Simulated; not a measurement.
# HgSnCu2S4, r2SCAN: a self-consistent calculation at fixed positions

Program: an electronic-structure code (development build), plane waves with its own PAW datasets. The cell matches entry 2312276 of the Crystallography Open Database, at 1.006 times its volume per atom.

## Input

Lengths are in Å, energies in eV and positions fractional. Keys for the starting density, mixing and convergence are left out.

```yaml
crystal:
  lattice:
    - [-2.79507488, 2.79507488, 5.4400719]
    - [2.79507488, -2.79507488, 5.4400719]
    - [2.79507488, 2.79507488, -5.4400719]
  atoms:
    - { symbol: Hg, position: [0.0, 0.0, 0.0] }
    - { symbol: Sn, position: [0.5, 0.5, 0.0] }
    - { symbol: Cu, position: [0.25, 0.75, 0.5] }
    - { symbol: Cu, position: [0.75, 0.25, 0.5] }
    - { symbol: S, position: [0.60342, 0.60342, 0.4804] }
    - { symbol: S, position: [0.39658, 0.87698, 0.0] }
    - { symbol: S, position: [0.12302, 0.12302, 0.5196] }
    - { symbol: S, position: [0.87698, 0.39658, 0.0] }
kpoints:
  mp_grid: { grid: [4, 4, 5], shift: [0.0, 0.0, 0.5] }
magnetization:
  spin_polarized: true
scf:
  occupations: { method: fermi_dirac }
hamiltonian:
  pseudopotentials: { kind: paw }
  xc: r2scan
basis:
  ecutwfc: 500
```

## Result

- Free energy: -36755.2364 eV per cell, -4594.4045 eV per atom (its zero depends on the PAW datasets)
- Energy extrapolated to zero smearing: -36755.2343 eV per cell
- Valence electrons: 96
- k-points at the start of the run: 27
- Spin: collinear, with every site's spin moment under 0.01 μB

Electrons near each atom are the smooth valence density's integral over a sphere (radii in Å: Hg 1.40, Sn 1.40, Cu 1.40, S 1.32). The spheres may overlap, only waves up to 11 Å⁻¹ are summed, and the values aren't ionic charges.

| Atom | Electrons |
|---|---|
| Hg 1 | 18.61 |
| Sn 2 | 12.35 |
| Cu 3 | 18.67 |
| Cu 4 | 18.67 |
| S 5 | 5.44 |
| S 6 | 5.44 |
| S 7 | 5.44 |
| S 8 | 5.44 |

Long-wave Fourier components of the smooth valence density, as its integral over the cell times exp(-iG·r), in electrons:

| h k l | d, Å | Re | Im |
|---|---|---|---|
| 1 1 -1 | 5.440 | -9.03 | 0.00 |
| 0 1 0 | 4.972 | 4.84 | 0.00 |
| 0 1 -1 | 4.972 | 4.84 | 0.00 |
| 1 0 0 | 4.972 | 4.84 | 0.00 |
| 1 0 -1 | 4.972 | 4.84 | 0.00 |
| 0 0 1 | 3.953 | -7.52 | 0.00 |
| 1 -1 0 | 3.953 | -7.52 | 0.00 |
| 0 2 -1 | 3.198 | 51.6 | 11.5 |
| 1 1 0 | 3.198 | 51.6 | -11.5 |
| 1 1 -2 | 3.198 | 51.6 | -11.5 |
| 2 0 -1 | 3.198 | 51.6 | 11.5 |
| 1 2 -2 | 3.042 | 5.09 | 0.00 |
| 1 2 -1 | 3.042 | 5.09 | 0.00 |
| 2 1 -2 | 3.042 | 5.09 | 0.00 |

This state isn't known to be the ground state.
